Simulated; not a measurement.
# LaNi2Li, a composed functional: a self-consistent calculation at fixed positions

Program: an electronic-structure code (development build), plane waves with its own PAW datasets. The cell is a known structure type with other elements put in, at an estimated volume. It was generated, and needn't be a real material.

## Input

Lengths are in Å, energies in eV and positions fractional. Keys for the starting density, mixing and convergence are left out.

```yaml
crystal:
  lattice:
    - [3.92228, 0.0, 0.0]
    - [-1.96114, 3.396796, 0.0]
    - [-1.96114, 1.132262, 4.892256]
  atoms:
    - { symbol: La, position: [0.0, 0.0, 0.0] }
    - { symbol: Ni, position: [0.19763, 0.80237, 0.59289] }
    - { symbol: Ni, position: [0.80237, 0.19763, 0.40711] }
    - { symbol: Li, position: [0.5, 0.5, 0.5] }
kpoints:
  mp_grid: { grid: [5, 5, 4], shift: [0.5, 0.5, 0.5] }
magnetization:
  spin_polarized: false
scf:
  occupations: { method: fermi_dirac }
  lower_state_search: "off"
hamiltonian:
  pseudopotentials: { kind: paw }
  xc: { exchange: r2scan, correlation: pbesol }
basis:
  ecutwfc: 500
```

## Result

- Free energy: -18179.8039 eV per cell, -4544.9510 eV per atom (its zero depends on the PAW datasets)
- Energy extrapolated to zero smearing: -18179.7687 eV per cell
- Valence electrons: 50
- k-points at the start of the run: 30
- Spin: not polarised

Electrons near each atom are the smooth valence density's integral over a sphere (radii in Å: La 1.40, Ni 1.38, Li 1.40). The spheres may overlap, only waves up to 11 Å⁻¹ are summed, and the values aren't ionic charges.

| Atom | Electrons |
|---|---|
| La 1 | 8.27 |
| Ni 2 | 17.82 |
| Ni 3 | 17.82 |
| Li 4 | 3.53 |

Long-wave Fourier components of the smooth valence density, as its integral over the cell times exp(-iG·r), in electrons:

| h k l | d, Å | Re | Im |
|---|---|---|---|
| 0 0 1 | 4.892 | -22.2 | 0.00 |
| 1 0 0 | 3.309 | 11.9 | 0.00 |
| 0 1 0 | 3.309 | 11.9 | 0.00 |
| 1 -1 -1 | 3.309 | 11.9 | 0.00 |
| 0 1 1 | 3.083 | -15.8 | 0.00 |
| 1 0 -1 | 3.083 | -15.8 | 0.00 |
| 1 -1 0 | 3.083 | -15.8 | 0.00 |
| 0 1 -1 | 2.493 | 10.7 | 0.00 |
| 1 0 1 | 2.493 | 10.7 | 0.00 |
| 1 -1 -2 | 2.493 | 10.7 | 0.00 |
| 0 0 2 | 2.446 | 13.8 | 0.00 |
| 0 1 2 | 2.221 | 23.1 | 0.00 |
| 1 0 -2 | 2.221 | 23.1 | 0.00 |
| 1 -1 1 | 2.221 | 23.1 | 0.00 |

This state isn't known to be the ground state.
